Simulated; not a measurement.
# W2Ti2Se2O5, r2SCAN: a self-consistent calculation at fixed positions

Program: an electronic-structure code (development build), plane waves with its own PAW datasets. The cell is a known structure type with other elements put in, at an estimated volume. It was generated, and needn't be a real material.

## Input

Lengths are in Å, energies in eV and positions fractional. Keys for the starting density, mixing and convergence are left out.

```yaml
crystal:
  lattice:
    - [0.0, 3.655645, 0.0]
    - [3.655645, 0.0, 0.0]
    - [1.827822, 1.827822, -10.952688]
  atoms:
    - { symbol: W, position: [0.33419, 0.33419, 0.33162] }
    - { symbol: W, position: [0.66581, 0.66581, 0.66838] }
    - { symbol: Ti, position: [0.07759, 0.07759, 0.84482] }
    - { symbol: Ti, position: [0.92241, 0.92241, 0.15518] }
    - { symbol: Se, position: [0.20314, 0.20314, 0.59372] }
    - { symbol: Se, position: [0.79686, 0.79686, 0.40628] }
    - { symbol: O, position: [0.5969, 0.0969, 0.8062] }
    - { symbol: O, position: [0.0969, 0.5969, 0.8062] }
    - { symbol: O, position: [0.4031, 0.9031, 0.1938] }
    - { symbol: O, position: [0.9031, 0.4031, 0.1938] }
    - { symbol: O, position: [0.0, 0.0, 0.0] }
kpoints:
  mp_grid: { grid: [5, 5, 2], shift: [0.5, 0.5, 0.5] }
magnetization:
  spin_polarized: false
scf:
  occupations: { method: gaussian, width: 0.1849 }
  lower_state_search: "off"
hamiltonian:
  pseudopotentials: { kind: paw }
  xc: r2scan
basis:
  ecutwfc: 500
```

## Result

- Free energy: -39604.9000 eV per cell, -3600.4455 eV per atom (its zero depends on the PAW datasets)
- Energy extrapolated to zero smearing: -39604.8211 eV per cell
- Valence electrons: 114
- k-points at the start of the run: 15
- Spin: not polarised

Electrons near each atom are the smooth valence density's integral over a sphere (radii in Å: W 1.40, Ti 1.40, Se 1.40, O 0.95). The spheres may overlap, only waves up to 11 Å⁻¹ are summed, and the values aren't ionic charges.

| Atom | Electrons |
|---|---|
| W 1 | 12.17 |
| W 2 | 12.17 |
| Ti 3 | 12.91 |
| Ti 4 | 12.91 |
| Se 5 | 15.28 |
| Se 6 | 15.28 |
| O 7 | 5.83 |
| O 8 | 5.83 |
| O 9 | 5.83 |
| O 10 | 5.83 |
| O 11 | 5.93 |

Long-wave Fourier components of the smooth valence density, as its integral over the cell times exp(-iG·r), in electrons:

| h k l | d, Å | Re | Im |
|---|---|---|---|
| 0 0 1 | 10.953 | -11.9 | 0.00 |
| 0 0 2 | 5.476 | -19.4 | 0.00 |
| 0 0 3 | 3.651 | -6.04 | 0.00 |
| 0 1 0 | 3.606 | 17.6 | 0.00 |
| 0 1 1 | 3.606 | 17.6 | 0.00 |
| 1 0 0 | 3.606 | 17.6 | 0.00 |
| 1 0 1 | 3.606 | 17.6 | 0.00 |
| 0 1 2 | 3.269 | 4.58 | 0.00 |
| 0 1 -1 | 3.269 | 4.58 | 0.00 |
| 1 0 2 | 3.269 | 4.58 | 0.00 |
| 1 0 -1 | 3.269 | 4.58 | 0.00 |
| 0 1 3 | 2.807 | 8.12 | 0.00 |
| 0 1 -2 | 2.807 | 8.12 | 0.00 |
| 1 0 3 | 2.807 | 8.12 | 0.00 |

This state isn't known to be the ground state.
